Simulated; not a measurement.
# BaTiO3, PBE: a self-consistent calculation at fixed positions

Program: an electronic-structure code (development build), plane waves with its own PAW datasets. The cell matches entry 9014074 of the Crystallography Open Database, at 1.035 times its volume per atom.

## Input

Lengths are in Å, energies in eV and positions fractional. Keys for the starting density, mixing and convergence are left out.

```yaml
crystal:
  lattice:
    - [4.05038879, 0.0, 0.0]
    - [0.01024659, 4.05037867, 0.0]
    - [0.01024659, 0.01022636, 4.05035844]
  atoms:
    - { symbol: Ba, position: [0.0, 0.0, 0.0] }
    - { symbol: Ti, position: [0.487, 0.487, 0.487] }
    - { symbol: O, position: [0.5092, 0.5092, 0.0189] }
    - { symbol: O, position: [0.0189, 0.5092, 0.5092] }
    - { symbol: O, position: [0.5092, 0.0189, 0.5092] }
kpoints:
  mp_grid: { grid: [5, 5, 5], shift: [0.5, 0.5, 0.5] }
magnetization:
  spin_polarized: false
scf:
  occupations: { method: fermi_dirac }
  lower_state_search: "off"
hamiltonian:
  pseudopotentials: { kind: paw }
  xc: pbe
basis:
  ecutwfc: 420
```

## Result

- Free energy: -10159.6200 eV per cell, -2031.9240 eV per atom (its zero depends on the PAW datasets)
- Energy extrapolated to zero smearing: -10159.6200 eV per cell
- Valence electrons: 40
- k-points at the start of the run: 19
- Spin: not polarised

Electrons near each atom are the smooth valence density's integral over a sphere (radii in Å: Ba 1.40, Ti 1.40, O 0.95). The spheres may overlap, only waves up to 11 Å⁻¹ are summed, and the values aren't ionic charges.

| Atom | Electrons |
|---|---|
| Ba 1 | 7.42 |
| Ti 2 | 11.74 |
| O 3 | 5.69 |
| O 4 | 5.69 |
| O 5 | 5.69 |

Long-wave Fourier components of the smooth valence density, as its integral over the cell times exp(-iG·r), in electrons:

| h k l | d, Å | Re | Im |
|---|---|---|---|
| 1 0 0 | 4.050 | -8.53 | -0.75 |
| 0 0 1 | 4.050 | -8.53 | -0.75 |
| 0 1 0 | 4.050 | -8.53 | -0.75 |
| 1 0 1 | 2.868 | 5.68 | 2.21 |
| 1 1 0 | 2.868 | 5.68 | 2.21 |
| 0 1 1 | 2.868 | 5.68 | 2.21 |
| 1 0 -1 | 2.860 | 5.65 | 0.00 |
| 0 1 -1 | 2.860 | 5.65 | 0.00 |
| 1 -1 0 | 2.860 | 5.65 | 0.00 |
| 1 1 1 | 2.344 | 7.05 | -4.03 |
| 1 1 -1 | 2.337 | 7.12 | -1.35 |
| 1 -1 -1 | 2.337 | 7.12 | 1.35 |
| 1 -1 1 | 2.337 | 7.12 | -1.35 |
| 2 0 0 | 2.025 | 14.9 | -0.68 |

This state isn't known to be the ground state.
